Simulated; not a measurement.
# YbPd2Si2, PBEsol: a self-consistent calculation at fixed positions

Program: an electronic-structure code (development build), plane waves with its own PAW datasets. The cell is a known structure type with other elements put in, then strained and with its atoms displaced. It was generated, and needn't be a real material.

## Input

Lengths are in Å, energies in eV and positions fractional. Keys for the starting density, mixing and convergence are left out.

```yaml
crystal:
  lattice:
    - [0.017732, 4.071099, 0.03218]
    - [4.094249, 0.017732, 0.032552]
    - [2.016743, 2.005616, -4.907348]
  atoms:
    - { symbol: Yb, position: [0.999331, 0.014363, 0.999113] }
    - { symbol: Pd, position: [0.764808, 0.263081, 0.485968] }
    - { symbol: Pd, position: [0.260989, 0.773418, 0.488189] }
    - { symbol: Si, position: [0.37548, 0.38604, 0.226271] }
    - { symbol: Si, position: [0.624296, 0.613693, 0.76759] }
kpoints:
  mp_grid: { grid: [5, 5, 4], shift: [0.5, 0.5, 0.0] }
magnetization:
  spin_polarized: false
scf:
  occupations: { method: methfessel_paxton, width: 0.0836 }
  lower_state_search: "off"
hamiltonian:
  pseudopotentials: { kind: paw }
  xc: pbesol
basis:
  ecutwfc: 420
```

## Result

- Free energy: -28737.2358 eV per cell, -5747.4472 eV per atom (its zero depends on the PAW datasets)
- Energy extrapolated to zero smearing: -28737.2360 eV per cell
- Valence electrons: 68
- k-points at the start of the run: 51
- Spin: not polarised

Electrons near each atom are the smooth valence density's integral over a sphere (radii in Å: Yb 1.40, Pd 1.40, Si 1.40). The spheres may overlap, only waves up to 11 Å⁻¹ are summed, and the values aren't ionic charges.

| Atom | Electrons |
|---|---|
| Yb 1 | 22.07 |
| Pd 2 | 17.61 |
| Pd 3 | 17.61 |
| Si 4 | 3.88 |
| Si 5 | 3.74 |

Long-wave Fourier components of the smooth valence density, as its integral over the cell times exp(-iG·r), in electrons:

| h k l | d, Å | Re | Im |
|---|---|---|---|
| 0 0 1 | 4.939 | -9.15 | -2.34 |
| 0 1 0 | 3.803 | 16.6 | -1.78 |
| 1 0 0 | 3.784 | 16.3 | 0.05 |
| 0 1 1 | 3.761 | 14.6 | -1.59 |
| 1 0 1 | 3.743 | 15.5 | 0.12 |
| 1 1 1 | 2.899 | -4.53 | 1.36 |
| 1 -1 0 | 2.874 | -4.65 | 0.75 |
| 0 1 -1 | 2.586 | 14.9 | -1.33 |
| 1 0 -1 | 2.580 | 15.2 | 0.03 |
| 0 1 2 | 2.546 | 16.2 | -1.09 |
| 1 0 2 | 2.541 | 15.2 | 0.25 |
| 1 1 0 | 2.525 | 34.1 | -5.13 |
| 1 -1 1 | 2.484 | 33.9 | 3.67 |
| 1 -1 -1 | 2.484 | 33.9 | 0.36 |

This state isn't known to be the ground state.
